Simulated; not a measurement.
# Li2AgIn, a composed functional: a self-consistent calculation at fixed positions

Program: an electronic-structure code (development build), plane waves with its own PAW datasets. The cell is a known structure type with other elements put in, at an estimated volume. It was generated, and needn't be a real material.

## Input

Lengths are in Å, energies in eV and positions fractional. Keys for the starting density, mixing and convergence are left out.

```yaml
crystal:
  lattice:
    - [0.0, 3.350327, 3.350327]
    - [3.350327, 0.0, 3.350327]
    - [3.350327, 3.350327, 0.0]
  atoms:
    - { symbol: Li, position: [0.5, 0.5, 0.5] }
    - { symbol: Ag, position: [0.75, 0.75, 0.75] }
    - { symbol: In, position: [0.0, 0.0, 0.0] }
    - { symbol: Li, position: [0.25, 0.25, 0.25] }
kpoints:
  mp_grid: { grid: [5, 5, 5], shift: [0.0, 0.0, 0.0] }
magnetization:
  spin_polarized: false
scf:
  occupations: { method: fermi_dirac }
  lower_state_search: "off"
hamiltonian:
  pseudopotentials: { kind: paw }
  xc: { exchange: r2scan, correlation: pbe }
basis:
  ecutwfc: 500
```

## Result

- Free energy: -13626.3824 eV per cell, -3406.5956 eV per atom (its zero depends on the PAW datasets)
- Energy extrapolated to zero smearing: -13626.3546 eV per cell
- Valence electrons: 38
- k-points at the start of the run: 10
- Spin: not polarised

Electrons near each atom are the smooth valence density's integral over a sphere (radii in Å: Li 1.40, Ag 1.40, In 1.40). The spheres may overlap, only waves up to 11 Å⁻¹ are summed, and the values aren't ionic charges.

| Atom | Electrons |
|---|---|
| Li 1 | 2.57 |
| Ag 2 | 18.06 |
| In 3 | 11.46 |
| Li 4 | 2.61 |

Long-wave Fourier components of the smooth valence density, as its integral over the cell times exp(-iG·r), in electrons:

| h k l | d, Å | Re | Im |
|---|---|---|---|
| 0 1 0 | 3.869 | 7.05 | 12.6 |
| 1 0 0 | 3.869 | 7.05 | 12.6 |
| 1 1 1 | 3.869 | 7.05 | -12.6 |
| 0 0 1 | 3.869 | 7.05 | 12.6 |
| 1 1 0 | 3.350 | -5.34 | 0.00 |
| 0 1 1 | 3.350 | -5.34 | 0.00 |
| 1 0 1 | 3.350 | -5.34 | 0.00 |
| 0 1 -1 | 2.369 | 19.3 | 0.00 |
| 1 0 -1 | 2.369 | 19.3 | 0.00 |
| 1 2 1 | 2.369 | 19.3 | 0.00 |
| 1 -1 0 | 2.369 | 19.3 | 0.00 |
| 2 1 1 | 2.369 | 19.3 | 0.00 |
| 1 1 2 | 2.369 | 19.3 | 0.00 |
| 1 2 0 | 2.020 | 3.31 | -6.96 |

This state isn't known to be the ground state.
